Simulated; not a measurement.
# Na2O8V2Ca2, PBE: a self-consistent calculation at fixed positions

Program: an electronic-structure code (development build), plane waves with its own PAW datasets. The cell is strained, with displaced atoms. It was generated, and needn't be a real material.

## Input

Lengths are in Å, energies in eV and positions fractional. Keys for the starting density, mixing and convergence are left out.

```yaml
crystal:
  lattice:
    - [2.88418139, 4.68572372, -0.03576255]
    - [2.95607981, -4.73124773, -0.00433483]
    - [0.04874637, 0.02419136, -7.163028]
  atoms:
    - { symbol: Na, position: [0.51213158, 0.51826809, 0.00453955] }
    - { symbol: Na, position: [0.50242136, 0.50769989, 0.50521222] }
    - { symbol: O, position: [0.26456104, 0.76648633, 0.43361718] }
    - { symbol: O, position: [0.75718493, 0.25702744, 0.93875039] }
    - { symbol: O, position: [0.71672906, 0.23685893, 0.58495021] }
    - { symbol: O, position: [0.26147022, 0.76667469, 0.06589609] }
    - { symbol: O, position: [0.70369883, 0.81641013, 0.74640785] }
    - { symbol: O, position: [0.30308058, 0.19650372, 0.25225057] }
    - { symbol: O, position: [0.8284057, 0.72133904, 0.24735696] }
    - { symbol: O, position: [0.17059639, 0.27782326, 0.75993854] }
    - { symbol: V, position: [0.85824998, 0.16153202, 0.74245764] }
    - { symbol: V, position: [0.15359661, 0.88567543, 0.25741427] }
    - { symbol: Ca, position: [0.17185266, 0.82695167, 0.73609651] }
    - { symbol: Ca, position: [0.8295786, 0.1644556, 0.24430074] }
kpoints:
  mp_grid: { grid: [4, 4, 3], shift: [0.5, 0.0, 0.5] }
magnetization:
  spin_polarized: false
scf:
  occupations: { method: fermi_dirac }
  lower_state_search: "off"
hamiltonian:
  pseudopotentials: { kind: paw }
  xc: pbe
basis:
  ecutwfc: 420
```

## Result

- Free energy: -16983.2513 eV per cell, -1213.0894 eV per atom (its zero depends on the PAW datasets)
- Energy extrapolated to zero smearing: -16983.2513 eV per cell
- Valence electrons: 112
- k-points at the start of the run: 24
- Spin: not polarised

Electrons near each atom are the smooth valence density's integral over a sphere (radii in Å: Na 1.40, O 0.95, V 1.40, Ca 1.40). The spheres may overlap, only waves up to 11 Å⁻¹ are summed, and the values aren't ionic charges.

| Atom | Electrons |
|---|---|
| Na 1 | 8.37 |
| Na 2 | 8.38 |
| O 3 | 5.77 |
| O 4 | 5.75 |
| O 5 | 5.91 |
| O 6 | 5.68 |
| O 7 | 5.72 |
| O 8 | 5.90 |
| O 9 | 5.82 |
| O 10 | 5.90 |
| V 11 | 16.51 |
| V 12 | 16.15 |
| Ca 13 | 8.40 |
| Ca 14 | 8.38 |

Long-wave Fourier components of the smooth valence density, as its integral over the cell times exp(-iG·r), in electrons:

| h k l | d, Å | Re | Im |
|---|---|---|---|
| 0 0 1 | 7.162 | -0.81 | 0.51 |
| 0 1 0 | 4.997 | 8.91 | -0.61 |
| 1 0 0 | 4.928 | 4.25 | 0.24 |
| 1 -1 0 | 4.708 | -2.03 | -0.46 |
| 0 1 1 | 4.114 | 10.8 | -3.25 |
| 1 0 1 | 4.089 | -12.3 | 1.99 |
| 0 1 -1 | 4.083 | -13.6 | 1.57 |
| 1 0 -1 | 4.032 | 13.9 | 0.82 |
| 1 -1 1 | 3.947 | -19.9 | -1.51 |
| 1 -1 -1 | 3.922 | 20.2 | 4.19 |
| 0 0 2 | 3.581 | -23.7 | -2.96 |
| 0 1 2 | 2.922 | -30.3 | 3.01 |
| 1 1 0 | 2.920 | 40.0 | -4.65 |
| 1 0 2 | 2.918 | -27.9 | 1.37 |

This state isn't known to be the ground state.
